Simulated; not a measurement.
# La4Pb2Zn10, a composed functional: a self-consistent calculation at fixed positions

Program: an electronic-structure code (development build), plane waves with its own PAW datasets. The cell is strained, with displaced atoms. It was generated, and needn't be a real material.

## Input

Lengths are in Å, energies in eV and positions fractional. Keys for the starting density, mixing and convergence are left out.

```yaml
crystal:
  lattice:
    - [4.664177, -0.061741, -0.014718]
    - [2.4462, -8.427678, 0.010314]
    - [0.029637, 0.019255, -9.087666]
  atoms:
    - { symbol: La, position: [0.815821, 0.390654, 0.754434] }
    - { symbol: La, position: [0.22575, 0.57786, 0.244474] }
    - { symbol: La, position: [0.025879, 0.999449, 0.026678] }
    - { symbol: La, position: [0.016163, 0.988634, 0.493133] }
    - { symbol: Pb, position: [0.455022, 0.102487, 0.740395] }
    - { symbol: Pb, position: [0.563588, 0.879386, 0.239102] }
    - { symbol: Zn, position: [0.159949, 0.63976, 0.890854] }
    - { symbol: Zn, position: [0.817017, 0.369772, 0.390641] }
    - { symbol: Zn, position: [0.805077, 0.378663, 0.110657] }
    - { symbol: Zn, position: [0.155725, 0.640281, 0.629321] }
    - { symbol: Zn, position: [0.344498, 0.322933, 0.997294] }
    - { symbol: Zn, position: [0.663732, 0.688405, 0.492204] }
    - { symbol: Zn, position: [0.666625, 0.660112, 0.027435] }
    - { symbol: Zn, position: [0.358792, 0.311188, 0.506535] }
    - { symbol: Zn, position: [0.597821, 0.7975, 0.735212] }
    - { symbol: Zn, position: [0.410414, 0.20924, 0.248879] }
kpoints:
  mp_grid: { grid: [4, 2, 2], shift: [0.5, 0.0, 0.0] }
magnetization:
  spin_polarized: false
scf:
  occupations: { method: cold, width: 0.2244 }
  lower_state_search: "off"
hamiltonian:
  pseudopotentials: { kind: paw }
  xc: { exchange: rpw86, correlation: vwn5 }
basis:
  ecutwfc: 420
```

## Result

- Free energy: -83490.7328 eV per cell, -5218.1708 eV per atom (its zero depends on the PAW datasets)
- Energy extrapolated to zero smearing: -83490.7468 eV per cell
- Valence electrons: 192
- k-points at the start of the run: 8
- Spin: not polarised

Electrons near each atom are the smooth valence density's integral over a sphere (radii in Å: La 1.40, Pb 1.40, Zn 1.40). The spheres may overlap, only waves up to 11 Å⁻¹ are summed, and the values aren't ionic charges.

| Atom | Electrons |
|---|---|
| La 1 | 8.21 |
| La 2 | 8.30 |
| La 3 | 8.22 |
| La 4 | 8.22 |
| Pb 5 | 12.32 |
| Pb 6 | 12.37 |
| Zn 7 | 11.37 |
| Zn 8 | 11.36 |
| Zn 9 | 11.50 |
| Zn 10 | 11.37 |
| Zn 11 | 11.40 |
| Zn 12 | 11.37 |
| Zn 13 | 11.43 |
| Zn 14 | 11.38 |
| Zn 15 | 11.33 |
| Zn 16 | 11.35 |

Long-wave Fourier components of the smooth valence density, as its integral over the cell times exp(-iG·r), in electrons:

| h k l | d, Å | Re | Im |
|---|---|---|---|
| 0 0 1 | 9.088 | 0.38 | -2.95 |
| 0 1 0 | 8.395 | -21.3 | 0.91 |
| 0 1 -1 | 6.180 | 10.9 | -2.02 |
| 0 1 1 | 6.153 | -19.1 | 1.54 |
| 0 0 2 | 4.544 | 3.85 | -9.61 |
| 1 1 0 | 4.524 | -24.1 | 0.70 |
| 1 0 0 | 4.462 | -23.0 | 2.28 |
| 0 2 0 | 4.197 | -24.6 | 2.20 |
| 1 1 1 | 4.058 | -7.10 | -2.88 |
| 1 1 -1 | 4.042 | 11.7 | 1.90 |
| 1 0 1 | 4.017 | 10.3 | 1.81 |
| 0 1 -2 | 4.003 | -22.6 | 0.13 |
| 1 0 -1 | 3.994 | -7.74 | -5.29 |
| 0 1 2 | 3.989 | -14.4 | -3.42 |

This state isn't known to be the ground state.
